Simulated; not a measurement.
# GdO2Rb, LDA with spin-orbit coupling: a self-consistent calculation at fixed positions

Program: an electronic-structure code (development build), plane waves with its own PAW datasets. The cell matches entry 1534332 of the Crystallography Open Database, at 1.016 times its volume per atom.

## Input

Lengths are in Å, energies in eV and positions fractional. Keys for the starting density, mixing and convergence are left out.

```yaml
crystal:
  lattice:
    - [3.566658, 0.0, 0.0]
    - [-1.783329, 3.088818, 0.0]
    - [-1.783329, 1.029606, 6.560992]
  atoms:
    - { symbol: Gd, position: [0.5, 0.5, 0.5], spin: 7, spin_axis: [1.0, 0.0, 0.0] }
    - { symbol: O, position: [0.22, 0.78, 0.66] }
    - { symbol: O, position: [0.78, 0.22, 0.34] }
    - { symbol: Rb, position: [0.0, 0.0, 0.0] }
kpoints:
  mp_grid: { grid: [6, 6, 3], shift: [0.5, 0.5, 0.0] }
magnetization:
  noncollinear: true
  spin_orbit: true
scf:
  occupations: { method: fermi_dirac }
hamiltonian:
  pseudopotentials: { kind: paw_fr }
  xc: lda
basis:
  ecutwfc: 420
```

## Result

- Free energy: -13424.1846 eV per cell, -3356.0461 eV per atom (its zero depends on the PAW datasets)
- Energy extrapolated to zero smearing: -13424.1846 eV per cell
- Valence electrons: 39
- k-points at the start of the run: 54
- Spin: spinor wavefunctions
- Total spin moment of the cell: about (7.0, 0.0, 0.0) μB

Electrons near each atom are the smooth valence density's integral over a sphere (radii in Å: Gd 1.40, O 0.95, Rb 1.40). The spheres may overlap, only waves up to 11 Å⁻¹ are summed, and the values aren't ionic charges. The spin moments are the program's own, under a smooth weight round each atom that overlaps its neighbours', so an atom can show some of a neighbour's spin and they needn't add up to the total.

| Atom | Electrons | Spin moment (x, y, z), μB |
|---|---|---|
| Gd 1 | 15.92 | 6.57, 0.00, 0.00 |
| O 2 | 5.63 | 0.16, 0.00, 0.00 |
| O 3 | 5.63 | 0.16, 0.00, 0.00 |
| Rb 4 | 7.48 | 0.00, 0.00, 0.00 |

Long-wave Fourier components of the smooth valence density, as its integral over the cell times exp(-iG·r), in electrons:

| h k l | d, Å | Re | Im |
|---|---|---|---|
| 0 0 1 | 6.561 | -14.5 | 0.00 |
| 0 0 2 | 3.280 | 11.7 | 0.00 |
| 0 1 0 | 3.051 | -4.58 | 0.00 |
| 1 0 0 | 3.051 | -4.58 | 0.00 |
| 1 -1 -1 | 3.051 | -4.58 | 0.00 |
| 0 1 1 | 2.947 | 5.96 | 0.00 |
| 1 0 -1 | 2.947 | 5.96 | 0.00 |
| 1 -1 0 | 2.947 | 5.96 | 0.00 |
| 0 1 -1 | 2.616 | 18.7 | 0.00 |
| 1 0 1 | 2.616 | 18.7 | 0.00 |
| 1 -1 -2 | 2.616 | 18.7 | 0.00 |
| 0 1 2 | 2.430 | 0.58 | 0.00 |
| 1 0 -2 | 2.430 | 0.58 | 0.00 |
| 1 -1 1 | 2.430 | 0.58 | 0.00 |

This state isn't known to be the ground state.
